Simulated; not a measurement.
# LaCoO3, PBE with spin-orbit coupling: a self-consistent calculation at fixed positions

Program: an electronic-structure code (development build), plane waves with its own PAW datasets. The cell is strained, with displaced atoms. It was generated, and needn't be a real material.

## Input

Lengths are in Å, energies in eV and positions fractional. Keys for the starting density, mixing and convergence are left out.

```yaml
crystal:
  lattice:
    - [3.918025, 0.01049, 0.002531]
    - [0.01049, 3.901708, 0.005621]
    - [0.002531, 0.005621, 3.916832]
  atoms:
    - { symbol: La, position: [0.001472, 0.009346, 0.039615] }
    - { symbol: Co, position: [0.481722, 0.510276, 0.468188], spin: 3, spin_axis: [0.39525, -0.89197, -0.21946] }
    - { symbol: O, position: [0.527049, 0.537915, 0.004609] }
    - { symbol: O, position: [0.007579, 0.47568, 0.535861] }
    - { symbol: O, position: [0.491849, 0.021189, 0.496385] }
kpoints:
  mp_grid: { grid: [5, 5, 5], shift: [0.0, 0.5, 0.0] }
magnetization:
  noncollinear: true
  spin_orbit: true
scf:
  occupations: { method: fermi_dirac, width: 0.059 }
hamiltonian:
  pseudopotentials: { kind: paw_fr }
  xc: pbe
basis:
  ecutwfc: 420
```

## Result

- Free energy: -13087.2607 eV per cell, -2617.4521 eV per atom (its zero depends on the PAW datasets)
- Energy extrapolated to zero smearing: -13087.2384 eV per cell
- Valence electrons: 46
- k-points at the start of the run: 125
- Spin: spinor wavefunctions
- Total spin moment of the cell: about (0.4, 0.5, -1.1) μB

Electrons near each atom are the smooth valence density's integral over a sphere (radii in Å: La 1.40, Co 1.39, O 0.95). The spheres may overlap, only waves up to 11 Å⁻¹ are summed, and the values aren't ionic charges. The spin moments are the program's own, under a smooth weight round each atom that overlaps its neighbours', so an atom can show some of a neighbour's spin and they needn't add up to the total.

| Atom | Electrons | Spin moment (x, y, z), μB |
|---|---|---|
| La 1 | 8.10 | 0.00, 0.00, 0.00 |
| Co 2 | 17.57 | 0.33, 0.44, -1.00 |
| O 3 | 5.66 | 0.04, 0.05, -0.11 |
| O 4 | 5.64 | 0.03, 0.03, -0.07 |
| O 5 | 5.66 | 0.04, 0.06, -0.14 |

Long-wave Fourier components of the smooth valence density, as the integral over the cell of the density times exp(-iG·r), in electrons:

| h k l | d, Å | Re | Im |
|---|---|---|---|
| 1 0 0 | 3.918 | -13.1 | -1.28 |
| 0 0 1 | 3.917 | -13.0 | -3.32 |
| 0 1 0 | 3.902 | -13.0 | 0.31 |
| 1 1 0 | 2.772 | 10.8 | -1.43 |
| 1 0 1 | 2.772 | 10.7 | 5.16 |
| 1 0 -1 | 2.768 | 11.1 | -0.23 |
| 0 1 1 | 2.768 | 11.0 | 1.87 |
| 0 1 -1 | 2.760 | 10.5 | 0.65 |
| 1 -1 0 | 2.757 | 11.0 | 2.67 |
| 1 1 1 | 2.266 | 2.08 | -5.45 |
| 1 1 -1 | 2.260 | 1.81 | 1.44 |
| 1 -1 -1 | 2.256 | 2.01 | 1.85 |
| 1 -1 1 | 2.253 | 2.48 | -4.94 |
| 2 0 0 | 1.959 | 18.9 | 1.17 |

This state isn't known to be the ground state.
